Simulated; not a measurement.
# CrCl2, BLYP +U with spin-orbit coupling: a self-consistent calculation at fixed positions

Program: an electronic-structure code (development build), plane waves with its own PAW datasets. The cell is a known structure type with other elements put in, at an estimated volume. It was generated, and needn't be a real material.

## Input

Lengths are in Å, energies in eV and positions fractional. Keys for the starting density, mixing and convergence are left out.

```yaml
crystal:
  lattice:
    - [1.791758, 3.103414, 0.0]
    - [-1.791758, 3.103414, 0.0]
    - [0.0, 0.0, 5.803305]
  atoms:
    - { symbol: Cr, position: [0.0, 0.0, 0.0], spin: 3, spin_axis: [0.5, 0.86603, 0.0] }
    - { symbol: Cl, position: [0.3333, 0.3334, 0.25] }
    - { symbol: Cl, position: [0.6667, 0.6666, 0.75] }
kpoints:
  mp_grid: { grid: [6, 6, 3], shift: [0.0, 0.0, 0.5] }
magnetization:
  noncollinear: true
  spin_orbit: true
scf:
  occupations: { method: fermi_dirac }
hamiltonian:
  pseudopotentials: { kind: paw_fr }
  xc: blyp
  hubbard:
    projectors: all-electron-ortho-atomic
    sites: [{ species: Cr, l: d, u_eff: 4.49 }]
basis:
  ecutwfc: 420
```

## Result

- Free energy: -5555.2820 eV per cell, -1851.7607 eV per atom (its zero depends on the PAW datasets)
- Energy extrapolated to zero smearing: -5555.2819 eV per cell
- Valence electrons: 28
- k-points at the start of the run: 56
- Spin: spinor wavefunctions
- Total spin moment of the cell: about (0.0, 0.1, -4.0) μB

Electrons near each atom are the smooth valence density's integral over a sphere (radii in Å: Cr 1.40, Cl 1.28). The spheres may overlap, only waves up to 11 Å⁻¹ are summed, and the values aren't ionic charges. The spin moments are the program's own, under a smooth weight round each atom that overlaps its neighbours', so an atom can show some of a neighbour's spin and they needn't add up to the total.

| Atom | Electrons | Spin moment (x, y, z), μB |
|---|---|---|
| Cr 1 | 12.92 | 0.03, 0.07, -3.39 |
| Cl 2 | 6.29 | 0.00, 0.00, -0.07 |
| Cl 3 | 6.29 | 0.00, 0.00, -0.07 |

Eigenvalues of the Hubbard occupation matrices (spin and orbital together):

- Cr 1 3d: 0.03 0.03 0.03 0.12 0.12 0.23 0.99 0.99 0.99 0.99

Long-wave Fourier components of the smooth valence density, as the integral over the cell of the density times exp(-iG·r), in electrons:

| h k l | d, Å | Re | Im |
|---|---|---|---|
| 0 0 1 | 5.803 | 12.2 | 0.00 |
| 0 1 0 | 3.103 | 5.82 | 0.00 |
| 1 0 0 | 3.103 | 5.82 | 0.00 |
| 1 1 0 | 3.103 | 5.82 | 0.00 |
| 0 0 2 | 2.902 | 2.46 | 0.00 |
| 0 1 1 | 2.737 | 3.45 | 0.00 |
| 0 1 -1 | 2.737 | 14.1 | 0.00 |
| 1 0 1 | 2.737 | 3.45 | 0.00 |
| 1 0 -1 | 2.737 | 14.1 | 0.00 |
| 1 1 1 | 2.737 | 14.1 | 0.00 |
| 1 1 -1 | 2.737 | 3.45 | 0.00 |
| 0 1 2 | 2.119 | 8.74 | 0.00 |
| 0 1 -2 | 2.119 | 8.95 | 0.00 |
| 1 0 2 | 2.119 | 8.74 | 0.00 |

This state isn't known to be the ground state.
